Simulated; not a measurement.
# Gd2O4Rb2, r2SCAN +U with spin-orbit coupling: a self-consistent calculation at fixed positions

Program: an electronic-structure code (development build), plane waves with its own PAW datasets. The cell matches entry 1534332 of the Crystallography Open Database, at 1.036 times its volume per atom.

## Input

Lengths are in Å, energies in eV and positions fractional. Keys for the starting density, mixing and convergence are left out.

```yaml
crystal:
  lattice:
    - [1.794908, 3.108873, 0.0]
    - [5.384722, -3.108873, 0.0]
    - [-1.794907, 1.036291, 6.60359]
  atoms:
    - { symbol: Gd, position: [0.0, 0.5, 0.5], spin: 7, spin_axis: [-0.25933, 0.14973, 0.95411] }
    - { symbol: Gd, position: [0.5, 0.0, 0.5], spin: -7, spin_axis: [-0.25933, 0.14973, 0.95411] }
    - { symbol: O, position: [0.0, 0.22, 0.66] }
    - { symbol: O, position: [0.5, 0.72, 0.66] }
    - { symbol: O, position: [0.0, 0.78, 0.34] }
    - { symbol: O, position: [0.5, 0.28, 0.34] }
    - { symbol: Rb, position: [0.0, 0.0, 0.0] }
    - { symbol: Rb, position: [0.5, 0.5, 0.0] }
kpoints:
  mp_grid: { grid: [5, 3, 3], shift: [0.0, 0.5, 0.0] }
magnetization:
  noncollinear: true
  spin_orbit: true
scf:
  occupations: { method: methfessel_paxton, width: 0.0573 }
hamiltonian:
  pseudopotentials: { kind: paw_fr }
  xc: r2scan
  hubbard:
    projectors: all-electron-ortho-atomic
    sites: [{ species: Gd, l: f, u_eff: 6.19 }]
basis:
  ecutwfc: 500
```

## Result

- Free energy: -27488.7377 eV per cell, -3436.0922 eV per atom (its zero depends on the PAW datasets)
- Energy extrapolated to zero smearing: -27488.7377 eV per cell
- Valence electrons: 78
- k-points at the start of the run: 23
- Spin: spinor wavefunctions
- Total spin moment of the cell: about (0.0, 0.0, 0.0) μB

Electrons near each atom are the smooth valence density's integral over a sphere (radii in Å: Gd 1.40, O 0.95, Rb 1.40). The spheres may overlap, only waves up to 11 Å⁻¹ are summed, and the values aren't ionic charges. The spin moments are the program's own, under a smooth weight round each atom that overlaps its neighbours', so an atom can show some of a neighbour's spin and they needn't add up to the total.

| Atom | Electrons | Spin moment (x, y, z), μB |
|---|---|---|
| Gd 1 | 15.80 | -1.74, 1.00, 6.40 |
| Gd 2 | 15.80 | 1.74, -1.00, -6.40 |
| O 3 | 5.70 | 0.01, -0.01, -0.03 |
| O 4 | 5.70 | -0.01, 0.01, 0.03 |
| O 5 | 5.70 | 0.01, -0.01, -0.03 |
| O 6 | 5.70 | -0.01, 0.01, 0.03 |
| Rb 7 | 7.49 | 0.00, 0.00, 0.00 |
| Rb 8 | 7.49 | 0.00, 0.00, 0.00 |

Eigenvalues of the Hubbard occupation matrices (spin and orbital together):

- Gd 1 4f: 0.00 0.00 0.00 0.01 0.01 0.01 0.01 1.00 1.00 1.00 1.00 1.00 1.00 1.00
- Gd 2 4f: 0.00 0.00 0.00 0.01 0.01 0.01 0.01 1.00 1.00 1.00 1.00 1.00 1.00 1.00

Long-wave Fourier components of the smooth valence density, as its integral over the cell times exp(-iG·r), in electrons:

| h k l | d, Å | Re | Im |
|---|---|---|---|
| 0 0 1 | 6.604 | -29.1 | 0.00 |
| 0 0 2 | 3.302 | 23.3 | 0.00 |
| 1 -1 0 | 3.071 | -9.05 | 0.00 |
| 1 1 0 | 3.071 | -9.05 | 0.00 |
| 0 2 -1 | 3.071 | -9.05 | 0.00 |
| 1 -1 1 | 2.966 | 11.8 | 0.00 |
| 1 1 -1 | 2.966 | 11.8 | 0.00 |
| 0 2 0 | 2.966 | 11.8 | 0.00 |
| 1 -1 -1 | 2.633 | 37.7 | 0.00 |
| 1 1 1 | 2.633 | 37.7 | 0.00 |
| 0 2 -2 | 2.633 | 37.7 | 0.00 |
| 1 -1 2 | 2.446 | 1.38 | 0.00 |
| 1 1 -2 | 2.446 | 1.38 | 0.00 |
| 0 2 1 | 2.446 | 1.38 | 0.00 |

This state isn't known to be the ground state.
